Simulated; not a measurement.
# Ti4O12Th2, PBE: a self-consistent calculation at fixed positions

Program: an electronic-structure code (development build), plane waves with its own PAW datasets. The cell matches entry 2310475 of the Crystallography Open Database, at 1.002 times its volume per atom.

## Input

Lengths are in Å, energies in eV and positions fractional. Keys for the starting density, mixing and convergence are left out.

```yaml
crystal:
  lattice:
    - [9.82965161, 3.826979, 0.0]
    - [4.9148258, -1.9134895, 0.0]
    - [3.39656396, 0.0, -6.1681314]
  atoms:
    - { symbol: Ti, position: [0.411, 0.822, 0.6055] }
    - { symbol: Ti, position: [0.911, 0.822, 0.6055] }
    - { symbol: Ti, position: [0.089, 0.178, 0.3945] }
    - { symbol: Ti, position: [0.589, 0.178, 0.3945] }
    - { symbol: O, position: [0.149, 0.298, 0.589] }
    - { symbol: O, position: [0.649, 0.298, 0.589] }
    - { symbol: O, position: [0.351, 0.702, 0.411] }
    - { symbol: O, position: [0.851, 0.702, 0.411] }
    - { symbol: Th, position: [0.0, 0.0, 0.0] }
    - { symbol: Th, position: [0.5, 0.0, 0.0] }
    - { symbol: O, position: [0.487, 0.974, 0.686] }
    - { symbol: O, position: [0.987, 0.974, 0.686] }
    - { symbol: O, position: [0.013, 0.026, 0.314] }
    - { symbol: O, position: [0.513, 0.026, 0.314] }
    - { symbol: O, position: [0.33, 0.66, 0.883] }
    - { symbol: O, position: [0.83, 0.66, 0.883] }
    - { symbol: O, position: [0.17, 0.34, 0.117] }
    - { symbol: O, position: [0.67, 0.34, 0.117] }
kpoints:
  mp_grid: { grid: [3, 5, 3], shift: [0.0, 0.0, 0.5] }
magnetization:
  spin_polarized: true
scf:
  occupations: { method: methfessel_paxton, width: 0.045 }
hamiltonian:
  pseudopotentials: { kind: paw }
  xc: pbe
basis:
  ecutwfc: 420
```

## Result

- Free energy: -43304.8527 eV per cell, -2405.8252 eV per atom (its zero depends on the PAW datasets)
- Energy extrapolated to zero smearing: -43304.8527 eV per cell
- Valence electrons: 144
- k-points at the start of the run: 23
- Spin: collinear, with every site's spin moment under 0.01 μB

Electrons near each atom are the smooth valence density's integral over a sphere (radii in Å: Ti 1.40, O 0.95, Th 1.40). The spheres may overlap, only waves up to 11 Å⁻¹ are summed, and the values aren't ionic charges.

| Atom | Electrons |
|---|---|
| Ti 1 | 12.17 |
| Ti 2 | 12.17 |
| Ti 3 | 12.17 |
| Ti 4 | 12.17 |
| O 5 | 5.74 |
| O 6 | 5.74 |
| O 7 | 5.74 |
| O 8 | 5.74 |
| Th 9 | 8.60 |
| Th 10 | 8.60 |
| O 11 | 5.77 |
| O 12 | 5.77 |
| O 13 | 5.77 |
| O 14 | 5.77 |
| O 15 | 5.77 |
| O 16 | 5.77 |
| O 17 | 5.77 |
| O 18 | 5.77 |

Long-wave Fourier components of the smooth valence density, as its integral over the cell times exp(-iG·r), in electrons:

| h k l | d, Å | Re | Im |
|---|---|---|---|
| 0 0 1 | 6.168 | -26.1 | 0.00 |
| 2 1 1 | 4.772 | 15.0 | 0.00 |
| 2 1 0 | 4.305 | -15.2 | 0.00 |
| 2 0 0 | 3.497 | 26.9 | 0.00 |
| 0 1 0 | 3.497 | 26.9 | 0.00 |
| 2 1 2 | 3.401 | 40.2 | 0.00 |
| 2 0 1 | 3.335 | -32.6 | 0.00 |
| 0 1 1 | 3.335 | -32.6 | 0.00 |
| 0 0 2 | 3.084 | 12.2 | 0.00 |
| 2 1 -1 | 2.929 | 34.7 | 0.00 |
| 2 0 -1 | 2.815 | 6.97 | 0.00 |
| 0 1 -1 | 2.815 | 6.97 | 0.00 |
| 2 0 2 | 2.577 | -9.46 | 0.00 |
| 0 1 2 | 2.577 | -9.46 | 0.00 |

This state isn't known to be the ground state.
